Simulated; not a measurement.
# PdCuGa3, a composed functional: a self-consistent calculation at fixed positions

Program: an electronic-structure code (development build), plane waves with its own PAW datasets. The cell is a known structure type with other elements put in, at an estimated volume. It was generated, and needn't be a real material.

## Input

Lengths are in Å, energies in eV and positions fractional. Keys for the starting density, mixing and convergence are left out.

```yaml
crystal:
  lattice:
    - [0.0, 3.98764157, 0.0]
    - [3.98764157, 0.0, 0.0]
    - [1.99382028, 1.99382028, -4.96844505]
  atoms:
    - { symbol: Pd, position: [0.1486, 0.1486, 0.7028] }
    - { symbol: Cu, position: [0.51808, 0.51808, 0.96384] }
    - { symbol: Ga, position: [0.89842, 0.39842, 0.20316] }
    - { symbol: Ga, position: [0.39842, 0.89842, 0.20316] }
    - { symbol: Ga, position: [0.7444, 0.7444, 0.5112] }
kpoints:
  mp_grid: { grid: [5, 5, 4], shift: [0.0, 0.0, 0.5] }
magnetization:
  spin_polarized: false
scf:
  occupations: { method: fermi_dirac }
  lower_state_search: "off"
hamiltonian:
  pseudopotentials: { kind: paw }
  xc: { exchange: rpbe, correlation: lda }
basis:
  ecutwfc: 420
```

## Result

- Free energy: -25162.3077 eV per cell, -5032.4615 eV per atom (its zero depends on the PAW datasets)
- Energy extrapolated to zero smearing: -25162.2738 eV per cell
- Valence electrons: 76
- k-points at the start of the run: 30
- Spin: not polarised

Electrons near each atom are the smooth valence density's integral over a sphere (radii in Å: Pd 1.40, Cu 1.40, Ga 1.40). The spheres may overlap, only waves up to 11 Å⁻¹ are summed, and the values aren't ionic charges.

| Atom | Electrons |
|---|---|
| Pd 1 | 17.11 |
| Cu 2 | 18.90 |
| Ga 3 | 12.20 |
| Ga 4 | 12.20 |
| Ga 5 | 12.27 |

Long-wave Fourier components of the smooth valence density, as its integral over the cell times exp(-iG·r), in electrons:

| h k l | d, Å | Re | Im |
|---|---|---|---|
| 0 0 1 | 4.968 | 7.54 | -2.10 |
| 0 1 0 | 3.701 | -8.08 | 1.03 |
| 0 1 1 | 3.701 | -8.08 | -1.03 |
| 1 0 0 | 3.701 | -8.08 | 1.03 |
| 1 0 1 | 3.701 | -8.08 | -1.03 |
| 1 1 1 | 2.820 | 16.5 | 0.00 |
| 1 -1 0 | 2.820 | 16.5 | 0.00 |
| 0 1 2 | 2.548 | -21.3 | 7.14 |
| 0 1 -1 | 2.548 | -21.3 | -7.13 |
| 1 0 2 | 2.548 | -21.3 | 7.14 |
| 1 0 -1 | 2.548 | -21.3 | -7.13 |
| 0 0 2 | 2.484 | -1.83 | -9.88 |
| 1 1 0 | 2.452 | -2.77 | -28.2 |
| 1 -1 1 | 2.452 | -2.77 | 28.2 |

This state isn't known to be the ground state.
